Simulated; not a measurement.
# BCCl3, r2SCAN: a self-consistent calculation at fixed positions

Program: an electronic-structure code (development build), plane waves with its own PAW datasets. The system is an isolated atom, molecule or cluster in a periodic box.

## Input

Lengths are in Å, energies in eV and positions fractional. Keys for the starting density, mixing and convergence are left out.

```yaml
crystal:
  lattice:
    - [10.160428, 0.0, 0.0]
    - [0.0, 10.019163, 0.0]
    - [0.0, 0.0, 10.636601]
  atoms:
    - { symbol: B, position: [0.37481392, 0.452830718, 0.423891067], spin: 1.0 }
    - { symbol: C, position: [0.49100738, 0.362961957, 0.480435243], spin: 1.0 }
    - { symbol: Cl, position: [0.379897751, 0.637038043, 0.450833492], spin: 0.0 }
    - { symbol: Cl, position: [0.62518608, 0.370147482, 0.371515553], spin: 0.0 }
    - { symbol: Cl, position: [0.539688596, 0.418186477, 0.628484447], spin: 0.0 }
kpoints:
  mp_grid: { grid: [1, 1, 1], shift: [0.0, 0.0, 0.0] }
magnetization:
  spin_polarized: true
scf:
  occupations: { method: fermi_dirac }
hamiltonian:
  pseudopotentials: { kind: paw }
  xc: r2scan
basis:
  ecutwfc: 500
```

## Result

- Free energy: -3656.5135 eV per cell, -731.3027 eV per atom (its zero depends on the PAW datasets)
- Energy extrapolated to zero smearing: -3656.5135 eV per cell
- Valence electrons: 28
- k-points at the start of the run: 1
- Spin: collinear
- Total spin moment of the cell: about 2.0 μB

Electrons near each atom are the smooth valence density's integral over a sphere (radii in Å: B 1.15, C 1.06, Cl 1.28). The spheres may overlap, only waves up to 11 Å⁻¹ are summed, and the values aren't ionic charges. The spin moments are the program's own, from other spheres that don't overlap.

| Atom | Electrons | Spin moment, μB |
|---|---|---|
| B 1 | 2.72 | 0.26 |
| C 2 | 3.97 | 0.39 |
| Cl 3 | 6.24 | 0.06 |
| Cl 4 | 6.29 | 0.06 |
| Cl 5 | 6.36 | 0.07 |

Long-wave Fourier components of the smooth valence density, as its integral over the cell times exp(-iG·r), in electrons:

| h k l | d, Å | Re | Im |
|---|---|---|---|
| 0 0 1 | 10.637 | -21.7 | -3.75 |
| 1 0 0 | 10.160 | -21.5 | -0.38 |
| 0 1 0 | 10.019 | -19.5 | -6.62 |
| 1 0 1 | 7.347 | 16.5 | 3.17 |
| 1 0 -1 | 7.347 | 16.7 | 0.25 |
| 0 1 1 | 7.293 | 14.7 | 5.85 |
| 0 1 -1 | 7.293 | 15.3 | 2.25 |
| 1 1 0 | 7.134 | 21.6 | 6.18 |
| 1 -1 0 | 7.134 | 8.60 | -5.61 |
| 1 1 1 | 5.925 | -16.3 | -7.67 |
| 1 1 -1 | 5.925 | -16.6 | -2.38 |
| 1 -1 1 | 5.925 | -5.95 | 4.71 |
| 1 -1 -1 | 5.925 | -7.35 | 0.71 |
| 0 0 2 | 5.318 | 8.46 | 5.81 |

This state isn't known to be the ground state.
